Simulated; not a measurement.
# Tb4Se3N2, PBE: a self-consistent calculation at fixed positions

Program: an electronic-structure code (development build), plane waves with its own PAW datasets. The cell is strained, with displaced atoms. It was generated, and needn't be a real material.

## Input

Lengths are in Å, energies in eV and positions fractional. Keys for the starting density, mixing and convergence are left out.

```yaml
crystal:
  lattice:
    - [-0.016769, 3.910933, 0.062329]
    - [6.484368, -1.983824, -0.025423]
    - [0.016881, 1.830765, -7.806707]
  atoms:
    - { symbol: Tb, position: [0.111677, 0.888612, 0.641705], spin: 6.0 }
    - { symbol: Tb, position: [0.904358, 0.144072, 0.352379], spin: -6.0 }
    - { symbol: Se, position: [0.981598, 0.989955, 0.992693], spin: 0.0 }
    - { symbol: "N", position: [0.291601, 0.936877, 0.361274], spin: 0.0 }
    - { symbol: "N", position: [0.724782, 0.05798, 0.618306], spin: 0.0 }
    - { symbol: Se, position: [0.334457, 0.565399, 0.794099], spin: 0.0 }
    - { symbol: Se, position: [0.58774, 0.446508, 0.232861], spin: 0.0 }
    - { symbol: Tb, position: [0.263658, 0.715655, 0.157128], spin: 6.0 }
    - { symbol: Tb, position: [0.668138, 0.259027, 0.862594], spin: -6.0 }
kpoints:
  mp_grid: { grid: [5, 3, 3], shift: [0.0, 0.5, 0.0] }
magnetization:
  spin_polarized: true
scf:
  occupations: { method: fermi_dirac }
hamiltonian:
  pseudopotentials: { kind: paw }
  xc: pbe
basis:
  ecutwfc: 420
```

## Result

- Free energy: -56965.6689 eV per cell, -6329.5188 eV per atom (its zero depends on the PAW datasets)
- Energy extrapolated to zero smearing: -56965.4012 eV per cell
- Valence electrons: 134
- k-points at the start of the run: 23
- Spin: collinear
- Total spin moment of the cell: about 0.2 μB

Electrons near each atom are the smooth valence density's integral over a sphere (radii in Å: Tb 1.40, Se 1.40, N 1.02). The spheres may overlap, only waves up to 11 Å⁻¹ are summed, and the values aren't ionic charges. The spin moments are the program's own, from other spheres that don't overlap.

| Atom | Electrons | Spin moment, μB |
|---|---|---|
| Tb 1 | 16.96 | 5.83 |
| Tb 2 | 16.91 | -5.78 |
| Se 3 | 15.26 | 0.00 |
| N 4 | 4.89 | 0.01 |
| N 5 | 4.93 | 0.01 |
| Se 6 | 15.14 | 0.01 |
| Se 7 | 15.24 | 0.00 |
| Tb 8 | 16.95 | 5.71 |
| Tb 9 | 16.81 | -5.71 |

Long-wave Fourier components of the smooth valence density, as its integral over the cell times exp(-iG·r), in electrons:

| h k l | d, Å | Re | Im |
|---|---|---|---|
| 0 0 1 | 7.835 | 13.6 | -1.89 |
| 0 1 0 | 6.476 | 14.7 | -0.61 |
| 0 1 1 | 4.997 | -13.0 | 5.95 |
| 0 1 -1 | 4.986 | -11.8 | -3.38 |
| 0 0 2 | 3.917 | -25.2 | 5.78 |
| 1 -1 0 | 3.674 | -3.65 | 0.63 |
| 1 0 0 | 3.657 | 7.08 | -5.43 |
| 1 -1 1 | 3.623 | 3.63 | -1.85 |
| 1 0 1 | 3.608 | -3.42 | 0.37 |
| 0 1 2 | 3.355 | 62.9 | -4.08 |
| 0 1 -2 | 3.349 | -6.28 | 0.84 |
| 0 2 0 | 3.238 | 9.72 | -3.22 |
| 1 -1 -1 | 3.093 | -2.00 | 2.19 |
| 1 0 -1 | 3.081 | -9.71 | -0.67 |

This state isn't known to be the ground state. An open f shell has many self-consistent states, and a run often ends in a higher one.
